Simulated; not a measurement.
# Pd4As4Se4, RPBE: a self-consistent calculation at fixed positions

Program: an electronic-structure code (development build), plane waves with its own PAW datasets. The cell is strained, with displaced atoms. It was generated, and needn't be a real material.

## Input

Lengths are in Å, energies in eV and positions fractional. Keys for the starting density, mixing and convergence are left out.

```yaml
crystal:
  lattice:
    - [5.830638, 0.011402, 0.092139]
    - [0.011402, 5.99592, 0.070275]
    - [0.092139, 0.070275, 6.036867]
  atoms:
    - { symbol: Pd, position: [0.042779, 0.011794, 0.035395] }
    - { symbol: Pd, position: [0.425943, 0.044529, 0.457226] }
    - { symbol: Pd, position: [0.512419, 0.5076, 0.979867] }
    - { symbol: Pd, position: [0.0086, 0.48941, 0.526821] }
    - { symbol: As, position: [0.645601, 0.603973, 0.646603] }
    - { symbol: As, position: [0.873153, 0.353966, 0.146921] }
    - { symbol: As, position: [0.078614, 0.875234, 0.343664] }
    - { symbol: As, position: [0.382911, 0.129034, 0.92536] }
    - { symbol: Se, position: [0.378994, 0.37851, 0.385599] }
    - { symbol: Se, position: [0.099854, 0.637115, 0.918717] }
    - { symbol: Se, position: [0.841138, 0.08234, 0.649948] }
    - { symbol: Se, position: [0.633574, 0.874686, 0.106209] }
kpoints:
  mp_grid: { grid: [3, 3, 3], shift: [0.0, 0.0, 0.0] }
magnetization:
  spin_polarized: false
scf:
  occupations: { method: gaussian, width: 0.044 }
  lower_state_search: "off"
hamiltonian:
  pseudopotentials: { kind: paw }
  xc: rpbe
basis:
  ecutwfc: 420
```

## Result

- Free energy: -69267.3033 eV per cell, -5772.2753 eV per atom (its zero depends on the PAW datasets)
- Energy extrapolated to zero smearing: -69267.3009 eV per cell
- Valence electrons: 196
- k-points at the start of the run: 14
- Spin: not polarised

Electrons near each atom are the smooth valence density's integral over a sphere (radii in Å: Pd 1.40, As 1.40, Se 1.40). The spheres may overlap, only waves up to 11 Å⁻¹ are summed, and the values aren't ionic charges.

| Atom | Electrons |
|---|---|
| Pd 1 | 18.28 |
| Pd 2 | 17.75 |
| Pd 3 | 17.76 |
| Pd 4 | 17.57 |
| As 5 | 14.31 |
| As 6 | 14.11 |
| As 7 | 14.69 |
| As 8 | 14.36 |
| Se 9 | 15.66 |
| Se 10 | 15.18 |
| Se 11 | 14.98 |
| Se 12 | 15.23 |

Long-wave Fourier components of the smooth valence density, as its integral over the cell times exp(-iG·r), in electrons:

| h k l | d, Å | Re | Im |
|---|---|---|---|
| 0 0 1 | 6.033 | 9.13 | -7.81 |
| 0 1 0 | 5.995 | 2.17 | -4.61 |
| 1 0 0 | 5.829 | 3.54 | -1.76 |
| 0 1 1 | 4.303 | 1.30 | -2.59 |
| 1 0 1 | 4.258 | -10.9 | -1.06 |
| 0 1 -1 | 4.204 | 8.22 | 18.5 |
| 1 1 0 | 4.186 | -1.34 | 3.47 |
| 1 -1 0 | 4.172 | 8.18 | -13.4 |
| 1 0 -1 | 4.128 | 7.80 | 3.01 |
| 1 1 1 | 3.503 | 17.1 | -5.37 |
| 1 -1 1 | 3.441 | 8.57 | 2.83 |
| 1 -1 -1 | 3.422 | 17.4 | 2.39 |
| 1 1 -1 | 3.379 | 18.9 | -5.81 |
| 0 0 2 | 3.017 | 45.8 | -2.76 |

This state isn't known to be the ground state.
